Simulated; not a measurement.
# Fe2LuTi2, r2SCAN +U: a self-consistent calculation at fixed positions

Program: an electronic-structure code (development build), plane waves with its own PAW datasets. The cell is a known structure type with other elements put in, at an estimated volume. It was generated, and needn't be a real material.

## Input

Lengths are in Å, energies in eV and positions fractional. Keys for the starting density, mixing and convergence are left out.

```yaml
crystal:
  lattice:
    - [0.0, 3.808801, 0.0]
    - [3.808801, 0.0, 0.0]
    - [1.90439999, 1.90439999, -5.05517929]
  atoms:
    - { symbol: Fe, position: [0.75, 0.25, 0.5] }
    - { symbol: Fe, position: [0.25, 0.75, 0.5] }
    - { symbol: Lu, position: [0.0, 0.0, 0.0] }
    - { symbol: Ti, position: [0.375, 0.375, 0.25] }
    - { symbol: Ti, position: [0.625, 0.625, 0.75] }
kpoints:
  mp_grid: { grid: [5, 5, 4], shift: [0.0, 0.0, 0.0] }
magnetization:
  spin_polarized: false
scf:
  occupations: { method: fermi_dirac, width: 0.0486 }
  lower_state_search: "off"
hamiltonian:
  pseudopotentials: { kind: paw }
  xc: r2scan
  hubbard:
    projectors: all-electron-ortho-atomic
    sites:
      - { species: Fe, l: d, u_eff: 2.7 }
      - { species: Ti, l: d, u_eff: 1.35 }
basis:
  ecutwfc: 500
```

## Result

- Free energy: -28713.7436 eV per cell, -5742.7487 eV per atom (its zero depends on the PAW datasets)
- Energy extrapolated to zero smearing: -28713.7283 eV per cell
- Valence electrons: 81
- k-points at the start of the run: 33
- Spin: not polarised

Electrons near each atom are the smooth valence density's integral over a sphere (radii in Å: Fe 1.40, Lu 1.40, Ti 1.40). The spheres may overlap, only waves up to 11 Å⁻¹ are summed, and the values aren't ionic charges.

| Atom | Electrons |
|---|---|
| Fe 1 | 16.38 |
| Fe 2 | 16.38 |
| Lu 3 | 23.08 |
| Ti 4 | 11.57 |
| Ti 5 | 11.57 |

Eigenvalues of the Hubbard occupation matrices (for one spin):

- Fe 1 3d: 0.51 0.55 0.82 0.83 0.83
- Fe 2 3d: 0.51 0.55 0.82 0.83 0.83
- Ti 4 3d: 0.24 0.26 0.31 0.37 0.37
- Ti 5 3d: 0.24 0.26 0.31 0.37 0.37

Long-wave Fourier components of the smooth valence density, as its integral over the cell times exp(-iG·r), in electrons:

| h k l | d, Å | Re | Im |
|---|---|---|---|
| 0 0 1 | 5.055 | -6.89 | 0.00 |
| 0 1 0 | 3.564 | 7.17 | 0.00 |
| 0 1 1 | 3.564 | 7.17 | 0.00 |
| 1 0 0 | 3.564 | 7.17 | 0.00 |
| 1 0 1 | 3.564 | 7.17 | 0.00 |
| 1 1 1 | 2.693 | 7.76 | 0.00 |
| 1 -1 0 | 2.693 | 7.76 | 0.00 |
| 0 0 2 | 2.528 | 23.5 | 0.00 |
| 0 1 2 | 2.524 | 24.3 | 0.00 |
| 0 1 -1 | 2.524 | 24.3 | 0.00 |
| 1 0 2 | 2.524 | 24.3 | 0.00 |
| 1 0 -1 | 2.524 | 24.3 | 0.00 |
| 1 1 0 | 2.377 | 34.1 | 0.00 |
| 1 1 2 | 2.377 | 34.1 | 0.00 |

This state isn't known to be the ground state.
